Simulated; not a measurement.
# Sn4Hf4, r2SCAN: a self-consistent calculation at fixed positions

Program: an electronic-structure code (development build), plane waves with its own PAW datasets. The cell is strained, with displaced atoms. It was generated, and needn't be a real material.

## Input

Lengths are in Å, energies in eV and positions fractional. Keys for the starting density, mixing and convergence are left out.

```yaml
crystal:
  lattice:
    - [5.63234, 0.034602, -0.0587]
    - [0.034602, 5.66929, 0.079712]
    - [-0.0587, 0.079712, 5.613141]
  atoms:
    - { symbol: Sn, position: [0.860992, 0.859942, 0.809301] }
    - { symbol: Sn, position: [0.651542, 0.153285, 0.349354] }
    - { symbol: Sn, position: [0.359355, 0.62782, 0.169582] }
    - { symbol: Sn, position: [0.175643, 0.3271, 0.689238] }
    - { symbol: Hf, position: [0.184514, 0.152177, 0.131968] }
    - { symbol: Hf, position: [0.322386, 0.836278, 0.666026] }
    - { symbol: Hf, position: [0.647071, 0.358591, 0.851339] }
    - { symbol: Hf, position: [0.833784, 0.644261, 0.312567] }
kpoints:
  mp_grid: { grid: [3, 3, 3], shift: [0.0, 0.0, 0.5] }
magnetization:
  spin_polarized: false
scf:
  occupations: { method: fermi_dirac }
  lower_state_search: "off"
hamiltonian:
  pseudopotentials: { kind: paw }
  xc: r2scan
basis:
  ecutwfc: 500
```

## Result

- Free energy: -87087.7130 eV per cell, -10885.9641 eV per atom (its zero depends on the PAW datasets)
- Energy extrapolated to zero smearing: -87087.6195 eV per cell
- Valence electrons: 160
- k-points at the start of the run: 14
- Spin: not polarised

Electrons near each atom are the smooth valence density's integral over a sphere (radii in Å: Sn 1.40, Hf 1.40). The spheres may overlap, only waves up to 11 Å⁻¹ are summed, and the values aren't ionic charges.

| Atom | Electrons |
|---|---|
| Sn 1 | 12.46 |
| Sn 2 | 12.42 |
| Sn 3 | 12.52 |
| Sn 4 | 12.53 |
| Hf 5 | 23.97 |
| Hf 6 | 23.93 |
| Hf 7 | 23.94 |
| Hf 8 | 23.87 |

Long-wave Fourier components of the smooth valence density, as the integral over the cell of the density times exp(-iG·r), in electrons:

| h k l | d, Å | Re | Im |
|---|---|---|---|
| 0 1 0 | 5.667 | -2.99 | -1.40 |
| 1 0 0 | 5.631 | -4.63 | -4.47 |
| 0 0 1 | 5.611 | 7.49 | 2.20 |
| 0 1 1 | 4.045 | -2.03 | -16.3 |
| 1 1 0 | 4.020 | 2.26 | -17.7 |
| 1 0 -1 | 4.017 | -6.47 | 9.53 |
| 1 -1 0 | 3.969 | 7.01 | -26.4 |
| 1 0 1 | 3.933 | 5.94 | -15.2 |
| 0 1 -1 | 3.932 | -3.66 | -25.7 |
| 1 -1 -1 | 3.295 | 23.8 | 13.6 |
| 1 1 1 | 3.276 | 10.5 | 23.6 |
| 1 1 -1 | 3.260 | 12.4 | -30.9 |
| 1 -1 1 | 3.188 | 19.9 | -21.7 |
| 0 2 0 | 2.834 | -29.5 | -1.83 |

This state isn't known to be the ground state.
